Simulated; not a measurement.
# Br6Ti2, PBE: a self-consistent calculation at fixed positions

Program: an electronic-structure code (development build), plane waves with its own PAW datasets. The cell is a crystal's, with a point defect. It was generated, and needn't be a real material.

## Input

Lengths are in Å, energies in eV and positions fractional. Keys for the starting density, mixing and convergence are left out.

```yaml
crystal:
  lattice:
    - [6.482383, -0.094643, -0.037396]
    - [-3.323155, 5.407176, 0.198907]
    - [-3.304365, 2.03344, 6.284363]
  atoms:
    - { symbol: Br, position: [0.758315, 0.900367, 0.266607] }
    - { symbol: Br, position: [0.088394, 0.571396, 0.244354] }
    - { symbol: Br, position: [0.449759, 0.267055, 0.25755] }
    - { symbol: Br, position: [0.30407, 0.103222, 0.766845] }
    - { symbol: Br, position: [0.916377, 0.45026, 0.777701] }
    - { symbol: Ti, position: [0.629797, 0.767972, 0.770738], spin: 1.0 }
    - { symbol: Ti, position: [0.362749, 0.71979, 0.991664], spin: 1.0 }
    - { symbol: Br, position: [0.642297, 0.304036, 0.984653] }
kpoints:
  mp_grid: { grid: [4, 4, 3], shift: [0.5, 0.5, 0.5] }
magnetization:
  spin_polarized: true
scf:
  occupations: { method: fermi_dirac, width: 0.0261 }
hamiltonian:
  pseudopotentials: { kind: paw }
  xc: pbe
total_charge: -1
basis:
  ecutwfc: 420
```

## Result

- Free energy: -21689.1668 eV per cell, -2711.1459 eV per atom (its zero depends on the PAW datasets)
- Energy extrapolated to zero smearing: -21689.1610 eV per cell
- Valence electrons: 67
- k-points at the start of the run: 24
- Spin: collinear
- Total spin moment of the cell: about 3.1 μB

Electrons near each atom are the smooth valence density's integral over a sphere (radii in Å: Br 1.40, Ti 1.40). The spheres may overlap, only waves up to 11 Å⁻¹ are summed, and the values aren't ionic charges. The spin moments are the program's own, from other spheres that don't overlap.

| Atom | Electrons | Spin moment, μB |
|---|---|---|
| Br 1 | 6.21 | -0.01 |
| Br 2 | 6.12 | -0.02 |
| Br 3 | 6.13 | -0.03 |
| Br 4 | 6.46 | -0.07 |
| Br 5 | 6.22 | -0.05 |
| Ti 6 | 10.65 | 1.77 |
| Ti 7 | 11.07 | 0.81 |
| Br 8 | 6.63 | -0.21 |

Long-wave Fourier components of the smooth valence density, as its integral over the cell times exp(-iG·r), in electrons:

| h k l | d, Å | Re | Im |
|---|---|---|---|
| 0 0 1 | 6.195 | 18.2 | 5.26 |
| 1 -1 -1 | 5.441 | -7.90 | 1.57 |
| 1 0 0 | 5.285 | -13.8 | 2.14 |
| 0 1 0 | 5.054 | -4.40 | 10.0 |
| 0 1 1 | 4.773 | -9.06 | 6.46 |
| 1 -1 0 | 4.717 | -5.35 | 4.67 |
| 1 0 -1 | 4.665 | -5.29 | 1.14 |
| 1 -1 -2 | 3.658 | -8.88 | 1.23 |
| 1 0 1 | 3.586 | -11.4 | -7.06 |
| 0 1 -1 | 3.400 | 1.71 | 4.58 |
| 2 -1 -1 | 3.240 | 0.25 | 4.68 |
| 1 -2 -1 | 3.164 | 1.30 | -1.64 |
| 0 1 2 | 3.151 | -3.78 | -0.10 |
| 0 0 2 | 3.098 | -11.8 | 5.97 |

This state isn't known to be the ground state.
